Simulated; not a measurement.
# Pb2F2Br2, a composed functional: a self-consistent calculation at fixed positions

Program: an electronic-structure code (development build), plane waves with its own PAW datasets. The cell is disordered. It was generated, and needn't be a real material.

## Input

Lengths are in Å, energies in eV and positions fractional. Keys for the starting density, mixing and convergence are left out.

```yaml
crystal:
  lattice:
    - [5.654497, -0.403503, -0.051048]
    - [-1.067038, 4.307886, 0.770701]
    - [-0.2595, -1.145568, 5.632538]
  atoms:
    - { symbol: Pb, position: [0.464012, 0.332976, 0.565574] }
    - { symbol: Pb, position: [0.925226, 0.13521, 0.78772] }
    - { symbol: F, position: [0.213658, 0.364407, 0.161118] }
    - { symbol: F, position: [0.312164, 0.902806, 0.049955] }
    - { symbol: Br, position: [0.652078, 0.653793, 0.116163] }
    - { symbol: Br, position: [0.071088, 0.683185, 0.44357] }
kpoints:
  mp_grid: { grid: [4, 4, 3], shift: [0.5, 0.0, 0.0] }
magnetization:
  spin_polarized: false
scf:
  occupations: { method: fermi_dirac, width: 0.0105 }
  lower_state_search: "off"
hamiltonian:
  pseudopotentials: { kind: paw }
  xc: { exchange: r2scan, correlation: pbesol }
basis:
  ecutwfc: 500
```

## Result

- Free energy: -31089.6151 eV per cell, -5181.6025 eV per atom (its zero depends on the PAW datasets)
- Energy extrapolated to zero smearing: -31089.6146 eV per cell
- Valence electrons: 56
- k-points at the start of the run: 24
- Spin: not polarised

Electrons near each atom are the smooth valence density's integral over a sphere (radii in Å: Pb 1.40, F 0.96, Br 1.40). The spheres may overlap, only waves up to 11 Å⁻¹ are summed, and the values aren't ionic charges.

| Atom | Electrons |
|---|---|
| Pb 1 | 11.74 |
| Pb 2 | 11.75 |
| F 3 | 6.67 |
| F 4 | 6.63 |
| Br 5 | 6.02 |
| Br 6 | 6.02 |

Long-wave Fourier components of the smooth valence density, as its integral over the cell times exp(-iG·r), in electrons:

| h k l | d, Å | Re | Im |
|---|---|---|---|
| 0 0 1 | 5.747 | 1.33 | 2.14 |
| 1 0 0 | 5.392 | -0.16 | -8.07 |
| 0 1 0 | 4.287 | -1.73 | -9.08 |
| 1 0 -1 | 4.025 | 11.8 | -5.80 |
| 1 -1 0 | 4.007 | 8.02 | 1.08 |
| 1 0 1 | 3.846 | -5.11 | 2.54 |
| 0 1 -1 | 3.479 | -1.84 | -2.09 |
| 0 1 1 | 3.395 | 16.7 | 12.4 |
| 1 -1 -1 | 3.303 | 0.37 | 7.45 |
| 1 -1 1 | 3.272 | -5.48 | 10.1 |
| 1 1 0 | 2.945 | 4.42 | 1.67 |
| 0 0 2 | 2.874 | 2.80 | -11.2 |
| 2 0 0 | 2.696 | 2.08 | 5.68 |
| 2 -1 0 | 2.683 | -6.45 | 14.6 |

This state isn't known to be the ground state.
